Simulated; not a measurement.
# O2LiCrGa, LDA with spin-orbit coupling: a self-consistent calculation at fixed positions

Program: an electronic-structure code (development build), plane waves with its own PAW datasets. The cell is a crystal's, with a point defect. It was generated, and needn't be a real material.

## Input

Lengths are in Å, energies in eV and positions fractional. Keys for the starting density, mixing and convergence are left out.

```yaml
crystal:
  lattice:
    - [3.227845, 0.026089, -0.002361]
    - [-1.591329, 2.812891, 0.037563]
    - [-0.018977, -1.814291, 5.418841]
  atoms:
    - { symbol: O, position: [0.25315, 0.49263, 0.722709] }
    - { symbol: O, position: [0.758667, 0.518778, 0.270958] }
    - { symbol: Li, position: [0.003372, 0.999112, 0.000849] }
    - { symbol: Cr, position: [0.500173, 0.989819, 0.497859], spin: 3, spin_axis: [-0.00332, -0.31749, 0.94826] }
    - { symbol: Ga, position: [0.63571, 0.224503, 0.862489] }
kpoints:
  mp_grid: { grid: [6, 7, 4], shift: [0.5, 0.0, 0.0] }
magnetization:
  noncollinear: true
  spin_orbit: true
scf:
  occupations: { method: fermi_dirac }
hamiltonian:
  pseudopotentials: { kind: paw_fr }
  xc: lda
basis:
  ecutwfc: 420
```

## Result

- Free energy: -8336.5140 eV per cell, -1667.3028 eV per atom (its zero depends on the PAW datasets)
- Energy extrapolated to zero smearing: -8336.4633 eV per cell
- Valence electrons: 42
- k-points at the start of the run: 168
- Spin: spinor wavefunctions
- Total spin moment of the cell: about (0.0, -1.1, 3.3) μB

Electrons near each atom are the smooth valence density's integral over a sphere (radii in Å: O 0.95, Li 1.40, Cr 1.40, Ga 1.40). The spheres may overlap, only waves up to 11 Å⁻¹ are summed, and the values aren't ionic charges. The spin moments are the program's own, under a smooth weight round each atom that overlaps its neighbours', so an atom can show some of a neighbour's spin and they needn't add up to the total.

| Atom | Electrons | Spin moment (x, y, z), μB |
|---|---|---|
| O 1 | 5.72 | 0.00, -0.07, 0.20 |
| O 2 | 5.53 | 0.00, -0.06, 0.17 |
| Li 3 | 3.98 | 0.00, -0.02, 0.05 |
| Cr 4 | 13.69 | -0.01, -0.90, 2.69 |
| Ga 5 | 13.34 | 0.00, -0.07, 0.19 |

Long-wave Fourier components of the smooth valence density, as its integral over the cell times exp(-iG·r), in electrons:

| h k l | d, Å | Re | Im |
|---|---|---|---|
| 0 0 1 | 5.442 | -3.95 | 8.37 |
| 1 0 0 | 2.786 | -12.8 | 6.60 |
| 0 1 -1 | 2.772 | -12.3 | -7.17 |
| 1 -1 0 | 2.750 | -14.0 | -4.09 |
| 0 0 2 | 2.721 | 1.30 | 8.34 |
| 0 1 0 | 2.691 | 3.71 | -7.61 |
| 1 0 -1 | 2.658 | 3.64 | 8.73 |
| 1 -1 1 | 2.623 | 1.07 | -9.00 |
| 1 0 1 | 2.334 | 8.67 | -0.21 |
| 1 -1 -1 | 2.315 | 8.89 | 1.61 |
| 0 1 -2 | 2.295 | 8.44 | -0.17 |
| 0 1 1 | 2.164 | 2.10 | -4.40 |
| 1 0 -2 | 2.123 | 2.33 | 3.89 |
| 1 -1 2 | 2.103 | 0.65 | -5.16 |

This state isn't known to be the ground state.
